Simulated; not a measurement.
# NaCrSe2, r2SCAN0: a self-consistent calculation at fixed positions

Program: an electronic-structure code (development build), plane waves with its own PAW datasets. The cell matches entry 9012110 of the Crystallography Open Database, at 1.042 times its volume per atom.

## Input

Lengths are in Å, energies in eV and positions fractional. Keys for the starting density, mixing and convergence are left out.

```yaml
crystal:
  lattice:
    - [1.892068, 3.277152, 0.0]
    - [-1.892068, 3.277152, 0.0]
    - [0.0, -2.184768, 6.839358]
  atoms:
    - { symbol: Na, position: [0.5, 0.5, 0.5] }
    - { symbol: Cr, position: [0.0, 0.0, 0.0] }
    - { symbol: Se, position: [0.2655, 0.2655, 0.7965] }
    - { symbol: Se, position: [0.7345, 0.7345, 0.2035] }
kpoints:
  mp_grid: { grid: [3, 3, 2], shift: [0, 0, 0] }
magnetization:
  spin_polarized: false
scf:
  occupations: { method: gaussian, width: 0.0831 }
hamiltonian:
  pseudopotentials: { kind: paw }
  xc: r2scan0
basis:
  ecutwfc: 500
```

## Result

The hybrid ran on the mesh above. Its free energy and density were then corrected to a 6×6×3 mesh, by adding the change that an r2SCAN run showed between the two meshes.

- Free energy: -15825.2800 eV per cell, -3956.3200 eV per atom (its zero depends on the PAW datasets)
- Valence electrons: 55
- k-points at the start of the run: 8
- Spin: not polarised

Electrons near each atom are the smooth valence density's integral over a sphere (radii in Å: Na 1.40, Cr 1.40, Se 1.40). The spheres may overlap, only waves up to 11 Å⁻¹ are summed, and the values aren't ionic charges.

| Atom | Electrons |
|---|---|
| Na 1 | 8.27 |
| Cr 2 | 13.10 |
| Se 3 | 15.15 |
| Se 4 | 15.15 |

Long-wave Fourier components of the smooth valence density, as its integral over the cell times exp(-iG·r), in electrons:

| h k l | d, Å | Re | Im |
|---|---|---|---|
| 0 0 1 | 6.839 | 13.0 | 0.00 |
| 0 0 2 | 3.420 | -2.70 | 0.00 |
| 0 1 0 | 3.236 | 0.65 | 0.00 |
| 1 0 0 | 3.236 | 0.65 | 0.00 |
| 1 1 -1 | 3.236 | 0.63 | 0.00 |
| 0 1 -1 | 3.122 | -5.75 | 0.00 |
| 1 0 -1 | 3.122 | -5.75 | 0.00 |
| 1 1 0 | 3.122 | -5.76 | 0.00 |
| 0 1 1 | 2.762 | 34.2 | 0.00 |
| 1 0 1 | 2.762 | 34.2 | 0.00 |
| 1 1 -2 | 2.762 | 34.2 | 0.00 |
| 0 1 -2 | 2.561 | -6.95 | 0.00 |
| 1 0 -2 | 2.561 | -6.95 | 0.00 |
| 1 1 1 | 2.561 | -7.02 | 0.00 |

This state isn't known to be the ground state.
